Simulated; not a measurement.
# S8Ho4Cu4, PBE: a self-consistent calculation at fixed positions

Program: an electronic-structure code (development build), plane waves with its own PAW datasets. The cell matches entry 7221517 of the Crystallography Open Database, at 1.005 times its volume per atom.

## Input

Lengths are in Å, energies in eV and positions fractional. Keys for the starting density, mixing and convergence are left out.

```yaml
crystal:
  lattice:
    - [13.391742, 0.0, 0.0]
    - [0.0, 3.972784, 0.0]
    - [0.0, 0.0, 6.277736]
  atoms:
    - { symbol: S, position: [0.4617, 0.25, 0.76] }
    - { symbol: S, position: [0.0383, 0.75, 0.26] }
    - { symbol: S, position: [0.9617, 0.25, 0.74] }
    - { symbol: S, position: [0.5383, 0.75, 0.24] }
    - { symbol: Ho, position: [0.13474, 0.25, 0.49299] }
    - { symbol: Ho, position: [0.36526, 0.75, 0.99299] }
    - { symbol: Ho, position: [0.63474, 0.25, 0.00701] }
    - { symbol: Ho, position: [0.86526, 0.75, 0.50701] }
    - { symbol: Cu, position: [0.4469, 0.25, 0.389] }
    - { symbol: Cu, position: [0.0531, 0.75, 0.889] }
    - { symbol: Cu, position: [0.9469, 0.25, 0.111] }
    - { symbol: Cu, position: [0.5531, 0.75, 0.611] }
    - { symbol: S, position: [0.2931, 0.25, 0.2313] }
    - { symbol: S, position: [0.2069, 0.75, 0.7313] }
    - { symbol: S, position: [0.7931, 0.25, 0.2687] }
    - { symbol: S, position: [0.7069, 0.75, 0.7687] }
kpoints:
  mp_grid: { grid: [2, 5, 3], shift: [0.5, 0.5, 0.5] }
magnetization:
  spin_polarized: false
scf:
  occupations: { method: fermi_dirac }
  lower_state_search: "off"
hamiltonian:
  pseudopotentials: { kind: paw }
  xc: pbe
basis:
  ecutwfc: 420
```

## Result

- Free energy: -79005.2008 eV per cell, -4937.8251 eV per atom (its zero depends on the PAW datasets)
- Energy extrapolated to zero smearing: -79003.8431 eV per cell
- Valence electrons: 208
- k-points at the start of the run: 6
- Spin: not polarised

Electrons near each atom are the smooth valence density's integral over a sphere (radii in Å: S 1.32, Ho 1.40, Cu 1.40). The spheres may overlap, only waves up to 11 Å⁻¹ are summed, and the values aren't ionic charges.

| Atom | Electrons |
|---|---|
| S 1 | 5.43 |
| S 2 | 5.43 |
| S 3 | 5.43 |
| S 4 | 5.43 |
| Ho 5 | 18.96 |
| Ho 6 | 18.96 |
| Ho 7 | 18.96 |
| Ho 8 | 18.96 |
| Cu 9 | 18.53 |
| Cu 10 | 18.53 |
| Cu 11 | 18.53 |
| Cu 12 | 18.53 |
| S 13 | 5.44 |
| S 14 | 5.44 |
| S 15 | 5.44 |
| S 16 | 5.44 |

Long-wave Fourier components of the smooth valence density, as the integral over the cell of the density times exp(-iG·r), in electrons:

| h k l | d, Å | Re | Im |
|---|---|---|---|
| 2 0 0 | 6.696 | 47.2 | 0.00 |
| 1 0 1 | 5.684 | 0.93 | 0.00 |
| 1 0 -1 | 5.684 | 0.93 | 0.00 |
| 2 0 1 | 4.580 | 24.7 | 0.00 |
| 2 0 -1 | 4.580 | -24.7 | 0.00 |
| 3 0 1 | 3.638 | 76.3 | 0.00 |
| 3 0 -1 | 3.638 | 76.3 | 0.00 |
| 2 1 0 | 3.417 | -7.66 | 0.00 |
| 2 -1 0 | 3.417 | 7.66 | 0.00 |
| 0 1 1 | 3.357 | -41.6 | 0.00 |
| 0 1 -1 | 3.357 | 41.6 | 0.00 |
| 4 0 0 | 3.348 | -29.1 | 0.00 |
| 1 1 1 | 3.256 | 56.2 | 0.00 |
| 1 1 -1 | 3.256 | 56.2 | 0.00 |

This state isn't known to be the ground state. Spin polarisation was switched off, and a magnetic state may lie much lower.
